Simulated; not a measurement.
# HgAg2I3, PBE: a self-consistent calculation at fixed positions

Program: an electronic-structure code (development build), plane waves with its own PAW datasets. The cell is a crystal's, with a point defect. It was generated, and needn't be a real material.

## Input

Lengths are in Å, energies in eV and positions fractional. Keys for the starting density, mixing and convergence are left out.

```yaml
crystal:
  lattice:
    - [6.299868, -0.001806, -0.069324]
    - [-0.001806, 6.363006, 0.19494]
    - [-0.069324, 0.19494, 6.563462]
  atoms:
    - { symbol: Hg, position: [0.98875, 0.000785, 0.994808] }
    - { symbol: Ag, position: [0.010556, 0.51247, 0.497507] }
    - { symbol: Ag, position: [0.518968, 0.006835, 0.493672] }
    - { symbol: I, position: [0.267235, 0.273678, 0.238017] }
    - { symbol: I, position: [0.279001, 0.721974, 0.783356] }
    - { symbol: I, position: [0.717223, 0.733576, 0.222173] }
kpoints:
  mp_grid: { grid: [3, 3, 3], shift: [0.0, 0.5, 0.0] }
magnetization:
  spin_polarized: false
scf:
  occupations: { method: fermi_dirac }
  lower_state_search: "off"
hamiltonian:
  pseudopotentials: { kind: paw }
  xc: pbe
total_charge: -2
basis:
  ecutwfc: 420
```

## Result

- Free energy: -51521.4072 eV per cell, -8586.9012 eV per atom (its zero depends on the PAW datasets)
- Energy extrapolated to zero smearing: -51521.3465 eV per cell
- Valence electrons: 111
- k-points at the start of the run: 14
- Spin: not polarised

Electrons near each atom are the smooth valence density's integral over a sphere (radii in Å: Hg 1.40, Ag 1.40, I 1.40). The spheres may overlap, only waves up to 11 Å⁻¹ are summed, and the values aren't ionic charges.

| Atom | Electrons |
|---|---|
| Hg 1 | 18.69 |
| Ag 2 | 17.99 |
| Ag 3 | 18.00 |
| I 4 | 15.19 |
| I 5 | 15.17 |
| I 6 | 15.20 |

Long-wave Fourier components of the smooth valence density, as its integral over the cell times exp(-iG·r), in electrons:

| h k l | d, Å | Re | Im |
|---|---|---|---|
| 0 0 1 | 6.553 | -9.74 | -15.3 |
| 0 1 0 | 6.354 | 11.5 | 15.2 |
| 1 0 0 | 6.299 | 10.5 | -12.6 |
| 0 1 1 | 4.706 | 2.35 | 4.71 |
| 1 0 -1 | 4.591 | 2.51 | -3.88 |
| 1 0 1 | 4.493 | 27.2 | 1.55 |
| 1 1 0 | 4.474 | -26.9 | 5.06 |
| 1 -1 0 | 4.473 | -1.23 | 8.82 |
| 0 1 -1 | 4.430 | 27.7 | 2.11 |
| 1 -1 -1 | 3.798 | 46.9 | 35.0 |
| 1 1 1 | 3.743 | 42.4 | 31.8 |
| 1 1 -1 | 3.649 | 42.6 | -39.0 |
| 1 -1 1 | 3.599 | 40.8 | -31.1 |
| 0 0 2 | 3.277 | 9.24 | 1.50 |

This state isn't known to be the ground state.
